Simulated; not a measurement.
# TeSc, a composed functional: a self-consistent calculation at fixed positions

Program: an electronic-structure code (development build), plane waves with its own PAW datasets. The cell is a known structure type with other elements put in, then strained and with its atoms displaced. It was generated, and needn't be a real material.

## Input

Lengths are in Å, energies in eV and positions fractional. Keys for the starting density, mixing and convergence are left out.

```yaml
crystal:
  lattice:
    - [-0.034448, 2.789913, 2.811869]
    - [2.841119, 0.022751, 2.75467]
    - [2.841899, 2.733494, 0.021971]
  atoms:
    - { symbol: Te, position: [0.467368, 0.509966, 0.534279] }
    - { symbol: Sc, position: [0.979377, 0.110624, 0.972054] }
kpoints:
  mp_grid: { grid: [3, 4, 4], shift: [0, 0, 0] }
magnetization:
  spin_polarized: false
scf:
  occupations: { method: fermi_dirac }
hamiltonian:
  pseudopotentials: { kind: paw }
  xc: { preset: r2scan0, exx: 0.298 }
basis:
  ecutwfc: 500
```

## Result

The hybrid ran on the mesh above. Its free energy and density were then corrected to a 6×6×6 mesh, by adding the change that an r2SCAN run showed between the two meshes.

- Free energy: -9136.1387 eV per cell, -4568.0693 eV per atom (its zero depends on the PAW datasets)
- Valence electrons: 27
- k-points at the start of the run: 26
- Spin: not polarised

Electrons near each atom are the smooth valence density's integral over a sphere (radii in Å: Te 1.40, Sc 1.40). The spheres may overlap, only waves up to 11 Å⁻¹ are summed, and the values aren't ionic charges.

| Atom | Electrons |
|---|---|
| Te 1 | 14.54 |
| Sc 2 | 9.77 |

Long-wave Fourier components of the smooth valence density, as its integral over the cell times exp(-iG·r), in electrons:

| h k l | d, Å | Re | Im |
|---|---|---|---|
| 1 0 0 | 3.282 | -3.27 | -1.21 |
| 1 1 1 | 3.230 | -3.86 | -1.84 |
| 0 0 1 | 3.193 | -3.22 | 3.32 |
| 0 1 0 | 3.192 | -4.88 | -3.68 |
| 0 1 1 | 2.858 | 13.9 | -5.50 |
| 1 1 0 | 2.771 | 13.5 | -1.92 |
| 1 0 1 | 2.749 | 14.2 | 1.66 |
| 1 0 -1 | 2.002 | 9.49 | 2.26 |
| 1 -1 0 | 1.993 | 8.50 | 4.55 |
| 2 1 1 | 1.980 | 9.64 | -0.23 |
| 1 2 1 | 1.978 | 7.70 | -4.32 |
| 1 1 2 | 1.970 | 9.51 | -2.52 |
| 0 1 -1 | 1.925 | 8.07 | -2.05 |
| 1 -1 -1 | 1.729 | -1.62 | -0.27 |

This state isn't known to be the ground state.
